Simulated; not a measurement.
# F4Pt2Yb3, RPBE: a self-consistent calculation at fixed positions

Program: an electronic-structure code (development build), plane waves with its own PAW datasets. The cell is a known structure type with other elements put in, at an estimated volume. It was generated, and needn't be a real material.

## Input

Lengths are in Å, energies in eV and positions fractional. Keys for the starting density, mixing and convergence are left out.

```yaml
crystal:
  lattice:
    - [0.0, 3.709029, 0.0]
    - [3.709029, 0.0, 0.0]
    - [1.854515, 1.854515, -9.085246]
  atoms:
    - { symbol: F, position: [0.9201, 0.4201, 0.1598] }
    - { symbol: F, position: [0.4201, 0.9201, 0.1598] }
    - { symbol: F, position: [0.0799, 0.5799, 0.8402] }
    - { symbol: F, position: [0.5799, 0.0799, 0.8402] }
    - { symbol: Pt, position: [0.1913, 0.1913, 0.6174] }
    - { symbol: Pt, position: [0.8087, 0.8087, 0.3826] }
    - { symbol: Yb, position: [0.0, 0.0, 0.0] }
    - { symbol: Yb, position: [0.34054, 0.34054, 0.31892] }
    - { symbol: Yb, position: [0.65946, 0.65946, 0.68108] }
kpoints:
  mp_grid: { grid: [5, 5, 2], shift: [0.0, 0.0, 0.0] }
magnetization:
  spin_polarized: false
scf:
  occupations: { method: fermi_dirac, width: 0.0301 }
  lower_state_search: "off"
hamiltonian:
  pseudopotentials: { kind: paw }
  xc: rpbe
basis:
  ecutwfc: 420
```

## Result

- Free energy: -69744.1917 eV per cell, -7749.3546 eV per atom (its zero depends on the PAW datasets)
- Energy extrapolated to zero smearing: -69744.1704 eV per cell
- Valence electrons: 136
- k-points at the start of the run: 18
- Spin: not polarised

Electrons near each atom are the smooth valence density's integral over a sphere (radii in Å: F 0.96, Pt 1.40, Yb 1.40). The spheres may overlap, only waves up to 11 Å⁻¹ are summed, and the values aren't ionic charges.

| Atom | Electrons |
|---|---|
| F 1 | 6.78 |
| F 2 | 6.78 |
| F 3 | 6.78 |
| F 4 | 6.78 |
| Pt 5 | 17.22 |
| Pt 6 | 17.22 |
| Yb 7 | 22.14 |
| Yb 8 | 22.41 |
| Yb 9 | 22.41 |

Long-wave Fourier components of the smooth valence density, as its integral over the cell times exp(-iG·r), in electrons:

| h k l | d, Å | Re | Im |
|---|---|---|---|
| 0 0 1 | 9.085 | -7.05 | 0.00 |
| 0 0 2 | 4.543 | -13.8 | 0.00 |
| 0 1 0 | 3.634 | 7.88 | 0.00 |
| 1 0 0 | 3.634 | 7.88 | 0.00 |
| 0 1 1 | 3.634 | 7.88 | 0.00 |
| 1 0 1 | 3.634 | 7.88 | 0.00 |
| 0 1 -1 | 3.163 | 30.2 | 0.00 |
| 1 0 -1 | 3.163 | 30.2 | 0.00 |
| 0 1 2 | 3.163 | 30.2 | 0.00 |
| 1 0 2 | 3.163 | 30.2 | 0.00 |
| 0 0 3 | 3.028 | 39.8 | 0.00 |
| 1 1 1 | 2.623 | 44.0 | 0.00 |
| 1 -1 0 | 2.623 | 44.0 | 0.00 |
| 0 1 3 | 2.596 | 24.5 | 0.00 |

This state isn't known to be the ground state.
